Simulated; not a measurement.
# S8Pd2Cd2Na2, a composed functional: a self-consistent calculation at fixed positions

Program: an electronic-structure code (development build), plane waves with its own PAW datasets. The cell is a known structure type with other elements put in, at an estimated volume. It was generated, and needn't be a real material.

## Input

Lengths are in Å, energies in eV and positions fractional. Keys for the starting density, mixing and convergence are left out.

```yaml
crystal:
  lattice:
    - [0.0, 7.524655, 0.0]
    - [7.524655, 0.0, 0.0]
    - [3.762328, 3.762328, -6.297216]
  atoms:
    - { symbol: S, position: [0.29176, 0.491, 0.71724] }
    - { symbol: S, position: [0.491, 0.991, 0.71724] }
    - { symbol: S, position: [0.991, 0.79176, 0.71724] }
    - { symbol: S, position: [0.79176, 0.29176, 0.71724] }
    - { symbol: S, position: [0.20824, 0.70824, 0.28276] }
    - { symbol: S, position: [0.009, 0.20824, 0.28276] }
    - { symbol: S, position: [0.509, 0.009, 0.28276] }
    - { symbol: S, position: [0.70824, 0.509, 0.28276] }
    - { symbol: Pd, position: [0.0, 0.5, 0.0] }
    - { symbol: Pd, position: [0.5, 0.0, 0.0] }
    - { symbol: Cd, position: [0.25, 0.75, 0.5] }
    - { symbol: Cd, position: [0.75, 0.25, 0.5] }
    - { symbol: Na, position: [0.25, 0.25, 0.5] }
    - { symbol: Na, position: [0.75, 0.75, 0.5] }
kpoints:
  mp_grid: { grid: [3, 3, 3], shift: [0.0, 0.0, 0.0] }
magnetization:
  spin_polarized: false
scf:
  occupations: { method: fermi_dirac }
  lower_state_search: "off"
hamiltonian:
  pseudopotentials: { kind: paw }
  xc: { exchange: { pbe: 0.28, rpw86: 0.72 }, correlation: vwn5 }
total_charge: -2
basis:
  ecutwfc: 420
```

## Result

- Free energy: -41229.5695 eV per cell, -2944.9693 eV per atom (its zero depends on the PAW datasets)
- Energy extrapolated to zero smearing: -41229.3227 eV per cell
- Valence electrons: 144
- k-points at the start of the run: 6
- Spin: not polarised

Electrons near each atom are the smooth valence density's integral over a sphere (radii in Å: S 1.32, Pd 1.40, Cd 1.40, Na 1.40). The spheres may overlap, only waves up to 11 Å⁻¹ are summed, and the values aren't ionic charges.

| Atom | Electrons |
|---|---|
| S 1 | 5.60 |
| S 2 | 5.60 |
| S 3 | 5.60 |
| S 4 | 5.60 |
| S 5 | 5.60 |
| S 6 | 5.60 |
| S 7 | 5.60 |
| S 8 | 5.60 |
| Pd 9 | 17.38 |
| Pd 10 | 17.38 |
| Cd 11 | 20.10 |
| Cd 12 | 20.10 |
| Na 13 | 8.17 |
| Na 14 | 8.17 |

Long-wave Fourier components of the smooth valence density, as its integral over the cell times exp(-iG·r), in electrons:

| h k l | d, Å | Re | Im |
|---|---|---|---|
| 0 0 1 | 6.297 | -28.0 | 0.00 |
| 1 1 1 | 5.321 | -62.6 | 0.00 |
| 1 -1 0 | 5.321 | -62.6 | 0.00 |
| 1 1 0 | 4.064 | -8.90 | 0.00 |
| 1 -1 1 | 4.064 | -8.90 | 0.00 |
| 1 -1 -1 | 4.064 | -8.90 | 0.00 |
| 1 1 2 | 4.064 | -8.90 | 0.00 |
| 0 2 1 | 3.762 | 62.4 | 0.00 |
| 2 0 1 | 3.762 | 62.4 | 0.00 |
| 1 2 1 | 3.251 | 11.7 | 0.00 |
| 1 2 2 | 3.251 | 11.7 | 0.00 |
| 1 -2 0 | 3.251 | -11.7 | 0.00 |
| 1 -2 -1 | 3.251 | -11.7 | 0.00 |
| 2 1 1 | 3.251 | -11.7 | 0.00 |

This state isn't known to be the ground state.
